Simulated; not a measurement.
# Ba4, PBE: a self-consistent calculation at fixed positions

Program: an electronic-structure code (development build), plane waves with its own PAW datasets. The cell is a crystal's, with a point defect. It was generated, and needn't be a real material.

## Input

Lengths are in Å, energies in eV and positions fractional. Keys for the starting density, mixing and convergence are left out.

```yaml
crystal:
  lattice:
    - [-4.096619, 3.875466, 3.874996]
    - [3.988376, -3.985356, 3.876643]
    - [4.151712, 4.040449, -3.984887]
  atoms:
    - { symbol: Ba, position: [0.360567, 0.347449, 0.348023] }
    - { symbol: Ba, position: [0.579007, 0.877879, 0.914688] }
    - { symbol: Ba, position: [0.056262, 0.979443, 0.681968] }
    - { symbol: Ba, position: [0.009364, 0.637438, 0.076529] }
kpoints:
  mp_grid: { grid: [4, 3, 3], shift: [0.0, 0.5, 0.0] }
magnetization:
  spin_polarized: false
scf:
  occupations: { method: fermi_dirac }
  lower_state_search: "off"
hamiltonian:
  pseudopotentials: { kind: paw }
  xc: pbe
basis:
  ecutwfc: 420
```

## Result

- Free energy: -23797.0617 eV per cell, -5949.2654 eV per atom (its zero depends on the PAW datasets)
- Energy extrapolated to zero smearing: -23796.9380 eV per cell
- Valence electrons: 40
- k-points at the start of the run: 19
- Spin: not polarised

Electrons near each atom are the smooth valence density's integral over a sphere (radii in Å: Ba 1.40). The spheres may overlap, only waves up to 11 Å⁻¹ are summed, and the values aren't ionic charges.

| Atom | Electrons |
|---|---|
| Ba 1 | 7.36 |
| Ba 2 | 7.36 |
| Ba 3 | 7.36 |
| Ba 4 | 7.36 |

Long-wave Fourier components of the smooth valence density, as its integral over the cell times exp(-iG·r), in electrons:

| h k l | d, Å | Re | Im |
|---|---|---|---|
| 0 0 1 | 5.711 | 5.30 | 1.00 |
| 1 0 -1 | 5.688 | 4.87 | 3.34 |
| 1 -1 0 | 5.636 | 6.19 | -2.19 |
| 0 1 -1 | 5.614 | 5.25 | -2.41 |
| 0 1 0 | 5.537 | 3.39 | 5.25 |
| 1 0 0 | 5.460 | 2.84 | -4.72 |
| 1 -1 -1 | 4.069 | -6.89 | 1.28 |
| 1 -1 1 | 3.957 | -11.3 | 2.86 |
| 1 1 -1 | 3.874 | -15.2 | -4.26 |
| 1 0 -2 | 3.341 | -0.95 | 14.4 |
| 0 1 -2 | 3.294 | -5.33 | 4.24 |
| 2 -1 -1 | 3.278 | -3.67 | -8.44 |
| 1 1 -2 | 3.265 | -4.50 | 5.77 |
| 1 -2 0 | 3.250 | 2.62 | 8.37 |

This state isn't known to be the ground state.
